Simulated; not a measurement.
# Ba2IrO2, a composed functional: a self-consistent calculation at fixed positions

Program: an electronic-structure code (development build), plane waves with its own PAW datasets. The cell is a known structure type with other elements put in, at an estimated volume. It was generated, and needn't be a real material.

## Input

Lengths are in Å, energies in eV and positions fractional. Keys for the starting density, mixing and convergence are left out.

```yaml
crystal:
  lattice:
    - [0.0, 3.976527, 0.0]
    - [3.976527, 0.0, 0.0]
    - [1.988264, 1.988264, -6.457732]
  atoms:
    - { symbol: Ba, position: [0.6574, 0.6574, 0.6852] }
    - { symbol: Ba, position: [0.3426, 0.3426, 0.3148] }
    - { symbol: Ir, position: [0.0, 0.0, 0.0] }
    - { symbol: O, position: [0.8686, 0.8686, 0.2628] }
    - { symbol: O, position: [0.1314, 0.1314, 0.7372] }
kpoints:
  mp_grid: { grid: [5, 5, 3], shift: [0.0, 0.0, 0.0] }
magnetization:
  spin_polarized: false
scf:
  occupations: { method: tetrahedron }
  lower_state_search: "off"
hamiltonian:
  pseudopotentials: { kind: paw }
  xc:
    exchange: { pbe: { weight: 1.0, kappa: 1.101, mu: 0.1437 } }
    correlation: lyp
basis:
  ecutwfc: 420
```

## Result

- Free energy: -24672.2032 eV per cell, -4934.4406 eV per atom (its zero depends on the PAW datasets)
- Valence electrons: 49
- k-points at the start of the run: 24
- Spin: not polarised

Electrons near each atom are the smooth valence density's integral over a sphere (radii in Å: Ba 1.40, Ir 1.40, O 0.95). The spheres may overlap, only waves up to 11 Å⁻¹ are summed, and the values aren't ionic charges.

| Atom | Electrons |
|---|---|
| Ba 1 | 7.47 |
| Ba 2 | 7.47 |
| Ir 3 | 17.31 |
| O 4 | 5.88 |
| O 5 | 5.88 |

Long-wave Fourier components of the smooth valence density, as its integral over the cell times exp(-iG·r), in electrons:

| h k l | d, Å | Re | Im |
|---|---|---|---|
| 0 0 1 | 6.458 | 8.11 | 0.00 |
| 0 1 0 | 3.800 | 13.4 | 0.00 |
| 0 1 1 | 3.800 | 13.4 | 0.00 |
| 1 0 1 | 3.800 | 13.4 | 0.00 |
| 1 0 0 | 3.800 | 13.4 | 0.00 |
| 0 0 2 | 3.229 | -3.66 | 0.00 |
| 0 1 -1 | 2.921 | 9.15 | 0.00 |
| 1 0 2 | 2.921 | 9.14 | 0.00 |
| 0 1 2 | 2.921 | 9.14 | 0.00 |
| 1 0 -1 | 2.921 | 9.15 | 0.00 |
| 1 -1 0 | 2.812 | 23.7 | 0.00 |
| 1 1 1 | 2.812 | 23.7 | 0.00 |
| 1 1 0 | 2.578 | 5.57 | 0.00 |
| 1 1 2 | 2.578 | 5.58 | 0.00 |

This state isn't known to be the ground state.
